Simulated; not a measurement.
# Au2ScRb, a composed functional with spin-orbit coupling: a self-consistent calculation at fixed positions

Program: an electronic-structure code (development build), plane waves with its own PAW datasets. The cell is a known structure type with other elements put in, at an estimated volume. It was generated, and needn't be a real material.

## Input

Lengths are in Å, energies in eV and positions fractional. Keys for the starting density, mixing and convergence are left out.

```yaml
crystal:
  lattice:
    - [1.852726, 3.209008, 0.0]
    - [-1.852726, 3.209008, 0.0]
    - [0.0, -2.139338, 6.965679]
  atoms:
    - { symbol: Au, position: [0.223, 0.223, 0.669] }
    - { symbol: Au, position: [0.777, 0.777, 0.331] }
    - { symbol: Sc, position: [0.5, 0.5, 0.5] }
    - { symbol: Rb, position: [0.0, 0.0, 0.0] }
kpoints:
  mp_grid: { grid: [3, 3, 2], shift: [0, 0, 0] }
magnetization:
  noncollinear: true
  spin_orbit: true
scf:
  occupations: { method: methfessel_paxton, width: 0.1787 }
hamiltonian:
  pseudopotentials: { kind: paw_fr }
  xc:
    exchange: pbe
    correlation: pbe
    exx: { coeff: 0.272, omega: 0.292 }
basis:
  ecutwfc: 420
```

## Result

The hybrid ran on the mesh above. Its free energy and density were then corrected to a 6×6×3 mesh, by adding the change that a PBE run showed between the two meshes.

- Free energy: -31730.8154 eV per cell, -7932.7038 eV per atom (its zero depends on the PAW datasets)
- Valence electrons: 58
- k-points at the start of the run: 8
- Spin: spinor wavefunctions, with every site's spin moment under 0.01 μB

Electrons near each atom are the smooth valence density's integral over a sphere (radii in Å: Au 1.40, Sc 1.40, Rb 1.40). The spheres may overlap, only waves up to 11 Å⁻¹ are summed, and the values aren't ionic charges.

| Atom | Electrons |
|---|---|
| Au 1 | 18.21 |
| Au 2 | 18.21 |
| Sc 3 | 10.44 |
| Rb 4 | 7.58 |

Long-wave Fourier components of the smooth valence density, as its integral over the cell times exp(-iG·r), in electrons:

| h k l | d, Å | Re | Im |
|---|---|---|---|
| 0 0 1 | 6.966 | -19.0 | 0.00 |
| 0 0 2 | 3.483 | -1.90 | 0.00 |
| 1 0 0 | 3.172 | 2.03 | 0.00 |
| 1 1 -1 | 3.172 | 2.03 | 0.00 |
| 0 1 0 | 3.172 | 2.03 | 0.00 |
| 1 0 -1 | 3.068 | -11.8 | 0.00 |
| 1 1 0 | 3.068 | -11.8 | 0.00 |
| 0 1 -1 | 3.068 | -11.8 | 0.00 |
| 1 0 1 | 2.734 | 26.1 | 0.00 |
| 1 1 -2 | 2.734 | 26.1 | 0.00 |
| 0 1 1 | 2.734 | 26.1 | 0.00 |
| 1 0 -2 | 2.545 | 12.7 | 0.00 |
| 1 1 1 | 2.545 | 12.7 | 0.00 |
| 0 1 -2 | 2.545 | 12.7 | 0.00 |

This state isn't known to be the ground state.
